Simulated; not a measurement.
# SrCoNi3, BLYP with spin-orbit coupling: a self-consistent calculation at fixed positions

Program: an electronic-structure code (development build), plane waves with its own PAW datasets. The cell is a known structure type with other elements put in, at an estimated volume. It was generated, and needn't be a real material.

## Input

Lengths are in Å, energies in eV and positions fractional. Keys for the starting density, mixing and convergence are left out.

```yaml
crystal:
  lattice:
    - [0.0, 4.106377, 0.0]
    - [4.106377, 0.0, 0.0]
    - [2.053189, 2.053189, -4.813634]
  atoms:
    - { symbol: Sr, position: [0.0, 0.0, 0.0] }
    - { symbol: Co, position: [0.642, 0.642, 0.716], spin: 3, spin_axis: [-0.06133, 0.90256, 0.42618] }
    - { symbol: Ni, position: [0.745, 0.245, 0.51], spin: 2, spin_axis: [-0.06133, 0.90256, 0.42618] }
    - { symbol: Ni, position: [0.245, 0.745, 0.51], spin: 2, spin_axis: [-0.06133, 0.90256, 0.42618] }
    - { symbol: Ni, position: [0.409, 0.409, 0.182], spin: 2, spin_axis: [-0.06133, 0.90256, 0.42618] }
kpoints:
  mp_grid: { grid: [5, 5, 4], shift: [0.0, 0.0, 0.5] }
magnetization:
  noncollinear: true
  spin_orbit: true
scf:
  occupations: { method: fermi_dirac }
hamiltonian:
  pseudopotentials: { kind: paw_fr }
  xc: blyp
basis:
  ecutwfc: 420
```

## Result

- Free energy: -26237.3753 eV per cell, -5247.4751 eV per atom (its zero depends on the PAW datasets)
- Energy extrapolated to zero smearing: -26237.2745 eV per cell
- Valence electrons: 81
- k-points at the start of the run: 100
- Spin: spinor wavefunctions
- Total spin moment of the cell: about (-0.2, 2.7, 1.3) μB

Electrons near each atom are the smooth valence density's integral over a sphere (radii in Å: Sr 1.40, Co 1.39, Ni 1.38). The spheres may overlap, only waves up to 11 Å⁻¹ are summed, and the values aren't ionic charges. The spin moments are the program's own, under a smooth weight round each atom that overlaps its neighbours', so an atom can show some of a neighbour's spin and they needn't add up to the total.

| Atom | Electrons | Spin moment (x, y, z), μB |
|---|---|---|
| Sr 1 | 8.23 | 0.00, -0.03, -0.01 |
| Co 2 | 16.87 | -0.10, 1.39, 0.66 |
| Ni 3 | 17.60 | -0.04, 0.51, 0.24 |
| Ni 4 | 17.60 | -0.04, 0.51, 0.24 |
| Ni 5 | 17.60 | -0.03, 0.41, 0.19 |

Long-wave Fourier components of the smooth valence density, as its integral over the cell times exp(-iG·r), in electrons:

| h k l | d, Å | Re | Im |
|---|---|---|---|
| 0 0 1 | 4.814 | -21.4 | 2.07 |
| 0 1 1 | 3.777 | -15.4 | -2.73 |
| 1 0 1 | 3.777 | -15.4 | -2.73 |
| 0 1 0 | 3.777 | -15.4 | 2.73 |
| 1 0 0 | 3.777 | -15.4 | 2.73 |
| 1 -1 0 | 2.904 | 3.44 | 0.00 |
| 1 1 1 | 2.904 | 3.44 | 0.00 |
| 0 1 2 | 2.529 | 15.6 | 7.18 |
| 1 0 2 | 2.529 | 15.6 | 7.18 |
| 0 1 -1 | 2.529 | 15.6 | -7.18 |
| 1 0 -1 | 2.529 | 15.6 | -7.18 |
| 1 1 2 | 2.486 | 30.8 | -1.72 |
| 1 -1 1 | 2.486 | 30.8 | -1.72 |
| 1 -1 -1 | 2.486 | 30.8 | 1.72 |

This state isn't known to be the ground state.
